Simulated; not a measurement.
# P, PBE: a self-consistent calculation at fixed positions

Program: an electronic-structure code (development build), plane waves with its own PAW datasets. The system is an isolated atom, molecule or cluster in a periodic box.

## Input

Lengths are in Å, energies in eV and positions fractional. Keys for the starting density, mixing and convergence are left out.

```yaml
crystal:
  lattice:
    - [8.72956, 0.0, 0.0]
    - [0.0, 8.684476, 0.0]
    - [0.0, 0.0, 8.42882]
  atoms:
    - { symbol: P, position: [0.5, 0.5, 0.5], spin: 3.0 }
kpoints:
  mp_grid: { grid: [1, 1, 1], shift: [0.0, 0.0, 0.0] }
magnetization:
  spin_polarized: true
scf:
  occupations: { method: fermi_dirac, width: 0.0552 }
hamiltonian:
  pseudopotentials: { kind: paw }
  xc: pbe
basis:
  ecutwfc: 420
```

## Result

- Free energy: -752.1944 eV per cell, -752.1944 eV per atom (its zero depends on the PAW datasets)
- Energy extrapolated to zero smearing: -752.1944 eV per cell
- Valence electrons: 5
- k-points at the start of the run: 1
- Spin: collinear
- Total spin moment of the cell: about 3.0 μB

Electrons near each atom are the smooth valence density's integral over a sphere (radii in Å: P 1.39). The spheres may overlap, only waves up to 11 Å⁻¹ are summed, and the values aren't ionic charges. The spin moments are the program's own, from other spheres that don't overlap.

| Atom | Electrons | Spin moment, μB |
|---|---|---|
| P 1 | 3.73 | 3.00 |

Long-wave Fourier components of the smooth valence density, as its integral over the cell times exp(-iG·r), in electrons:

| h k l | d, Å | Re | Im |
|---|---|---|---|
| 1 0 0 | 8.730 | -4.37 | 0.00 |
| 0 1 0 | 8.684 | -4.37 | 0.00 |
| 0 0 1 | 8.429 | -4.33 | 0.00 |
| 1 1 0 | 6.157 | 3.83 | 0.00 |
| 1 -1 0 | 6.157 | 3.83 | 0.00 |
| 1 0 1 | 6.064 | 3.80 | 0.00 |
| 1 0 -1 | 6.064 | 3.80 | 0.00 |
| 0 1 1 | 6.048 | 3.80 | 0.00 |
| 0 1 -1 | 6.048 | 3.80 | 0.00 |
| 1 1 1 | 4.972 | -3.33 | 0.00 |
| 1 1 -1 | 4.972 | -3.33 | 0.00 |
| 1 -1 1 | 4.972 | -3.33 | 0.00 |
| 1 -1 -1 | 4.972 | -3.33 | 0.00 |
| 2 0 0 | 4.365 | 2.96 | 0.00 |

This state isn't known to be the ground state.
